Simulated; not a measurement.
# La5Cd2Sb4O2, revPBE: a self-consistent calculation at fixed positions

Program: an electronic-structure code (development build), plane waves with its own PAW datasets. The cell is a known structure type with other elements put in, at an estimated volume. It was generated, and needn't be a real material.

## Input

Lengths are in Å, energies in eV and positions fractional. Keys for the starting density, mixing and convergence are left out.

```yaml
crystal:
  lattice:
    - [0.0, 4.87335, 0.0]
    - [8.528041, -2.436675, 0.0]
    - [-0.341319, 2.436675, -8.916097]
  atoms:
    - { symbol: La, position: [0.02659, 0.3501, 0.29692] }
    - { symbol: La, position: [0.97341, 0.6499, 0.70308] }
    - { symbol: La, position: [0.2997, 0.94944, 0.35004] }
    - { symbol: La, position: [0.7003, 0.05056, 0.64996] }
    - { symbol: La, position: [0.0, 0.0, 0.0] }
    - { symbol: Cd, position: [0.26114, 0.39981, 0.87753] }
    - { symbol: Cd, position: [0.73886, 0.60019, 0.12247] }
    - { symbol: Sb, position: [0.36548, 0.72058, 0.98962] }
    - { symbol: Sb, position: [0.63452, 0.27942, 0.01038] }
    - { symbol: Sb, position: [0.39272, 0.35212, 0.56668] }
    - { symbol: Sb, position: [0.60728, 0.64788, 0.43332] }
    - { symbol: O, position: [0.1297, 0.9462, 0.6868] }
    - { symbol: O, position: [0.8703, 0.0538, 0.3132] }
kpoints:
  mp_grid: { grid: [4, 2, 2], shift: [0.5, 0.0, 0.0] }
magnetization:
  spin_polarized: false
scf:
  occupations: { method: fermi_dirac }
  lower_state_search: "off"
hamiltonian:
  pseudopotentials: { kind: paw }
  xc: revpbe
basis:
  ecutwfc: 420
```

## Result

- Free energy: -74916.9402 eV per cell, -5762.8416 eV per atom (its zero depends on the PAW datasets)
- Energy extrapolated to zero smearing: -74916.7515 eV per cell
- Valence electrons: 167
- k-points at the start of the run: 8
- Spin: not polarised

Electrons near each atom are the smooth valence density's integral over a sphere (radii in Å: La 1.40, Cd 1.40, Sb 1.40, O 0.95). The spheres may overlap, only waves up to 11 Å⁻¹ are summed, and the values aren't ionic charges.

| Atom | Electrons |
|---|---|
| La 1 | 8.16 |
| La 2 | 8.16 |
| La 3 | 8.14 |
| La 4 | 8.14 |
| La 5 | 8.18 |
| Cd 6 | 18.80 |
| Cd 7 | 18.80 |
| Sb 8 | 13.16 |
| Sb 9 | 13.16 |
| Sb 10 | 13.17 |
| Sb 11 | 13.17 |
| O 12 | 5.54 |
| O 13 | 5.54 |

Long-wave Fourier components of the smooth valence density, as its integral over the cell times exp(-iG·r), in electrons:

| h k l | d, Å | Re | Im |
|---|---|---|---|
| 0 0 1 | 8.916 | 17.9 | 0.00 |
| 0 1 0 | 8.522 | -25.0 | 0.00 |
| 0 1 -1 | 6.282 | -23.0 | 0.00 |
| 0 1 1 | 6.046 | -4.16 | 0.00 |
| 1 -1 1 | 4.543 | -12.8 | 0.00 |
| 1 0 0 | 4.543 | -12.8 | 0.00 |
| 1 0 1 | 4.520 | 26.7 | 0.00 |
| 1 -1 0 | 4.520 | 26.7 | 0.00 |
| 0 0 2 | 4.458 | 23.6 | 0.00 |
| 0 2 0 | 4.261 | 3.12 | 0.00 |
| 0 1 -2 | 4.014 | -19.1 | 0.00 |
| 0 2 -1 | 3.903 | 9.10 | 0.00 |
| 0 1 2 | 3.889 | -5.13 | 0.00 |
| 0 2 1 | 3.788 | -27.7 | 0.00 |

This state isn't known to be the ground state.
